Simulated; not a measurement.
# Te2Au2Rb2, PBE: a self-consistent calculation at fixed positions

Program: an electronic-structure code (development build), plane waves with its own PAW datasets. The cell is strained, with displaced atoms. It was generated, and needn't be a real material.

## Input

Lengths are in Å, energies in eV and positions fractional. Keys for the starting density, mixing and convergence are left out.

```yaml
crystal:
  lattice:
    - [5.933502, -0.077804, 0.09576]
    - [-0.066558, 5.194485, -0.065896]
    - [0.116232, -0.093497, 7.280799]
  atoms:
    - { symbol: Te, position: [0.181923, 0.054901, 0.340285] }
    - { symbol: Te, position: [0.721741, 0.020598, 0.741905] }
    - { symbol: Au, position: [0.01038, 0.992535, 0.002585] }
    - { symbol: Au, position: [0.516002, 0.006911, 0.994248] }
    - { symbol: Rb, position: [0.243651, 0.498387, 0.689653] }
    - { symbol: Rb, position: [0.703518, 0.550312, 0.295375] }
kpoints:
  mp_grid: { grid: [3, 4, 3], shift: [0.5, 0.5, 0.5] }
magnetization:
  spin_polarized: false
scf:
  occupations: { method: fermi_dirac }
  lower_state_search: "off"
hamiltonian:
  pseudopotentials: { kind: paw }
  xc: pbe
basis:
  ecutwfc: 420
```

## Result

- Free energy: -46795.3229 eV per cell, -7799.2205 eV per atom (its zero depends on the PAW datasets)
- Energy extrapolated to zero smearing: -46795.3229 eV per cell
- Valence electrons: 88
- k-points at the start of the run: 18
- Spin: not polarised

Electrons near each atom are the smooth valence density's integral over a sphere (radii in Å: Te 1.40, Au 1.40, Rb 1.40). The spheres may overlap, only waves up to 11 Å⁻¹ are summed, and the values aren't ionic charges.

| Atom | Electrons |
|---|---|
| Te 1 | 14.10 |
| Te 2 | 14.57 |
| Au 3 | 17.84 |
| Au 4 | 18.12 |
| Rb 5 | 7.46 |
| Rb 6 | 7.45 |

Long-wave Fourier components of the smooth valence density, as the integral over the cell of the density times exp(-iG·r), in electrons:

| h k l | d, Å | Re | Im |
|---|---|---|---|
| 0 0 1 | 7.276 | 21.3 | 2.30 |
| 1 0 0 | 5.930 | 1.64 | 1.23 |
| 0 1 0 | 5.192 | 44.5 | -4.08 |
| 1 0 1 | 4.670 | -12.9 | 1.22 |
| 1 0 -1 | 4.527 | 8.40 | 12.1 |
| 0 1 -1 | 4.277 | 26.7 | -0.72 |
| 0 1 1 | 4.177 | 26.2 | 4.29 |
| 1 -1 0 | 3.956 | 7.49 | 2.93 |
| 1 1 0 | 3.858 | 0.14 | 1.78 |
| 0 0 2 | 3.638 | 3.39 | 8.76 |
| 1 -1 1 | 3.536 | -29.8 | -10.9 |
| 1 -1 -1 | 3.419 | 20.0 | 14.9 |
| 1 1 1 | 3.412 | -28.3 | 4.24 |
| 1 1 -1 | 3.406 | 28.0 | 8.24 |

This state isn't known to be the ground state.
